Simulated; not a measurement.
# LaGe2Rh2, r2SCAN: a self-consistent calculation at fixed positions

Program: an electronic-structure code (development build), plane waves with its own PAW datasets. The cell is a known structure type with other elements put in, at an estimated volume. It was generated, and needn't be a real material.

## Input

Lengths are in Å, energies in eV and positions fractional. Keys for the starting density, mixing and convergence are left out.

```yaml
crystal:
  lattice:
    - [0.0, 4.264793, 0.0]
    - [4.264793, 0.0, 0.0]
    - [2.132397, 2.132397, -5.010598]
  atoms:
    - { symbol: La, position: [0.0, 0.0, 0.0] }
    - { symbol: Ge, position: [0.375, 0.375, 0.25] }
    - { symbol: Ge, position: [0.625, 0.625, 0.75] }
    - { symbol: Rh, position: [0.75, 0.25, 0.5] }
    - { symbol: Rh, position: [0.25, 0.75, 0.5] }
kpoints:
  mp_grid: { grid: [5, 5, 4], shift: [0.5, 0.5, 0.5] }
magnetization:
  spin_polarized: false
scf:
  occupations: { method: fermi_dirac }
  lower_state_search: "off"
hamiltonian:
  pseudopotentials: { kind: paw }
  xc: r2scan
basis:
  ecutwfc: 500
```

## Result

- Free energy: -27705.8009 eV per cell, -5541.1602 eV per atom (its zero depends on the PAW datasets)
- Energy extrapolated to zero smearing: -27705.7489 eV per cell
- Valence electrons: 73
- k-points at the start of the run: 30
- Spin: not polarised

Electrons near each atom are the smooth valence density's integral over a sphere (radii in Å: La 1.40, Ge 1.40, Rh 1.40). The spheres may overlap, only waves up to 11 Å⁻¹ are summed, and the values aren't ionic charges.

| Atom | Electrons |
|---|---|
| La 1 | 8.20 |
| Ge 2 | 13.43 |
| Ge 3 | 13.43 |
| Rh 4 | 16.49 |
| Rh 5 | 16.49 |

Long-wave Fourier components of the smooth valence density, as its integral over the cell times exp(-iG·r), in electrons:

| h k l | d, Å | Re | Im |
|---|---|---|---|
| 0 0 1 | 5.011 | -21.2 | 0.00 |
| 0 1 0 | 3.924 | -9.82 | 0.00 |
| 0 1 1 | 3.924 | -9.81 | 0.00 |
| 1 0 0 | 3.924 | -9.82 | 0.00 |
| 1 0 1 | 3.924 | -9.81 | 0.00 |
| 1 1 1 | 3.016 | 1.77 | 0.00 |
| 1 -1 0 | 3.016 | 1.78 | 0.00 |
| 0 1 -1 | 2.630 | 15.7 | 0.00 |
| 1 0 -1 | 2.630 | 15.7 | 0.00 |
| 0 1 2 | 2.630 | 15.7 | 0.00 |
| 1 0 2 | 2.630 | 15.7 | 0.00 |
| 1 1 0 | 2.584 | 21.5 | 0.00 |
| 1 1 2 | 2.584 | 21.5 | 0.00 |
| 1 -1 1 | 2.584 | 21.5 | 0.00 |

This state isn't known to be the ground state.
